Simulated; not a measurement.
# ZrSrO3, a composed functional: a self-consistent calculation at fixed positions

Program: an electronic-structure code (development build), plane waves with its own PAW datasets. The cell is a known structure type with other elements put in, at an estimated volume, with no exact symmetry. It was generated, and needn't be a real material.

## Input

Lengths are in Å, energies in eV and positions fractional. Keys for the starting density, mixing and convergence are left out.

```yaml
crystal:
  lattice:
    - [4.16349028, 0.00946745, -0.02525803]
    - [0.00946745, 4.21418492, -0.01291717]
    - [-0.02525803, -0.01291717, 4.20567426]
  atoms:
    - { symbol: Zr, position: [0.990043, 0.98798, 0.990792] }
    - { symbol: Sr, position: [0.498928, 0.508698, 0.50192] }
    - { symbol: O, position: [0.493287, 0.993931, 0.997189] }
    - { symbol: O, position: [0.99679, 0.502008, 0.00568] }
    - { symbol: O, position: [0.994622, 0.002315, 0.492669] }
kpoints:
  mp_grid: { grid: [4, 4, 4], shift: [0.0, 0.0, 0.0] }
magnetization:
  spin_polarized: false
scf:
  occupations: { method: fermi_dirac }
  lower_state_search: "off"
hamiltonian:
  pseudopotentials: { kind: paw }
  xc: { exchange: slater, correlation: vwn5 }
basis:
  ecutwfc: 420
```

## Result

- Free energy: -9197.6482 eV per cell, -1839.5296 eV per atom (its zero depends on the PAW datasets)
- Energy extrapolated to zero smearing: -9197.6482 eV per cell
- Valence electrons: 40
- k-points at the start of the run: 36
- Spin: not polarised

Electrons near each atom are the smooth valence density's integral over a sphere (radii in Å: Zr 1.40, Sr 1.40, O 0.95). The spheres may overlap, only waves up to 11 Å⁻¹ are summed, and the values aren't ionic charges.

| Atom | Electrons |
|---|---|
| Zr 1 | 10.48 |
| Sr 2 | 7.94 |
| O 3 | 5.69 |
| O 4 | 5.68 |
| O 5 | 5.68 |

Long-wave Fourier components of the smooth valence density, as the integral over the cell of the density times exp(-iG·r), in electrons:

| h k l | d, Å | Re | Im |
|---|---|---|---|
| 0 1 0 | 4.214 | 6.89 | 1.15 |
| 0 0 1 | 4.205 | 6.88 | 0.19 |
| 1 0 0 | 4.163 | 6.85 | 0.51 |
| 0 1 -1 | 2.986 | 5.89 | 0.17 |
| 1 0 -1 | 2.977 | 5.85 | 0.31 |
| 1 1 0 | 2.968 | 5.78 | 0.28 |
| 0 1 1 | 2.968 | 5.77 | 0.81 |
| 1 -1 0 | 2.955 | 5.78 | 0.25 |
| 1 0 1 | 2.941 | 5.73 | -0.03 |
| 1 1 -1 | 2.440 | -10.5 | 0.19 |
| 1 -1 -1 | 2.423 | -10.4 | -0.79 |
| 1 -1 1 | 2.413 | -10.3 | -0.40 |
| 1 1 1 | 2.410 | -10.4 | 0.57 |
| 0 2 0 | 2.107 | 15.8 | 0.31 |

This state isn't known to be the ground state.
